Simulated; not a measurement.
# I2Li2O4H8, PBE: a self-consistent calculation at fixed positions

Program: an electronic-structure code (development build), plane waves with its own PAW datasets. The cell is a slab in vacuum. It was generated, and needn't be a real material.

## Input

Lengths are in Å, energies in eV and positions fractional. Keys for the starting density, mixing and convergence are left out.

```yaml
crystal:
  lattice:
    - [5.435442, 0.0, 0.0]
    - [2.413569, 6.311046, 0.0]
    - [0.0, 0.0, 23.13878083]
  atoms:
    - { symbol: I, position: [0.233816, 0.349307, 0.48161235] }
    - { symbol: I, position: [0.694039, 0.359684, 0.63265135] }
    - { symbol: Li, position: [0.280916, 0.74935, 0.55477675] }
    - { symbol: Li, position: [0.671836, 0.953922, 0.5616326] }
    - { symbol: O, position: [0.944382, 0.961125, 0.50330269] }
    - { symbol: O, position: [0.969755, 0.739619, 0.60882831] }
    - { symbol: O, position: [0.586049, 0.730689, 0.49754003] }
    - { symbol: O, position: [0.370049, 0.942713, 0.61674835] }
    - { symbol: H, position: [0.98575, 0.881828, 0.46325771] }
    - { symbol: H, position: [0.004416, 0.31583, 0.37312489] }
    - { symbol: H, position: [0.051602, 0.062403, 0.50043154] }
    - { symbol: H, position: [0.880941, 0.636444, 0.61528563] }
    - { symbol: H, position: [0.556288, 0.809903, 0.46838556] }
    - { symbol: H, position: [0.438717, 0.382748, 0.36734865] }
    - { symbol: H, position: [0.706932, 0.575599, 0.49365959] }
    - { symbol: H, position: [0.234853, 0.090074, 0.61807473] }
kpoints:
  mp_grid: { grid: [4, 3, 1], shift: [0.5, 0.0, 0.0] }
magnetization:
  spin_polarized: false
scf:
  occupations: { method: fermi_dirac, width: 0.0674 }
  lower_state_search: "off"
hamiltonian:
  pseudopotentials: { kind: paw }
  xc: pbe
efield:
  axis: 3
  dipole_correction: true
basis:
  ecutwfc: 420
```

## Result

- Free energy: -17827.3089 eV per cell, -1114.2068 eV per atom (its zero depends on the PAW datasets)
- Energy extrapolated to zero smearing: -17827.1914 eV per cell
- Valence electrons: 72
- k-points at the start of the run: 6
- Spin: not polarised

Electrons near each atom are the smooth valence density's integral over a sphere (radii in Å: I 1.40, Li 1.40, O 0.95, H 0.66). The spheres may overlap, only waves up to 11 Å⁻¹ are summed, and the values aren't ionic charges.

| Atom | Electrons |
|---|---|
| I 1 | 14.97 |
| I 2 | 14.94 |
| Li 3 | 2.88 |
| Li 4 | 2.98 |
| O 5 | 5.86 |
| O 6 | 5.65 |
| O 7 | 6.09 |
| O 8 | 5.64 |
| H 9 | 0.85 |
| H 10 | 0.42 |
| H 11 | 0.87 |
| H 12 | 1.01 |
| H 13 | 1.45 |
| H 14 | 0.42 |
| H 15 | 0.89 |
| H 16 | 0.97 |

Long-wave Fourier components of the smooth valence density, as its integral over the cell times exp(-iG·r), in electrons:

| h k l | d, Å | Re | Im |
|---|---|---|---|
| 0 0 1 | 23.139 | -61.2 | 19.9 |
| 0 0 2 | 11.569 | 35.6 | -27.2 |
| 0 0 3 | 7.713 | -10.5 | 17.8 |
| 0 1 0 | 6.311 | -5.84 | -5.39 |
| 0 1 1 | 6.089 | 3.87 | 2.38 |
| 0 1 -1 | 6.089 | 3.86 | 3.90 |
| 0 0 4 | 5.785 | -0.99 | 1.55 |
| 0 1 2 | 5.540 | 2.64 | 0.96 |
| 0 1 -2 | 5.540 | -1.90 | 2.09 |
| 1 0 0 | 5.077 | -1.61 | 0.91 |
| 1 0 1 | 4.959 | -8.67 | -0.52 |
| 1 0 -1 | 4.959 | 9.35 | 5.03 |
| 1 1 0 | 4.902 | -0.16 | 0.13 |
| 0 1 3 | 4.884 | -9.99 | -0.23 |

This state isn't known to be the ground state.
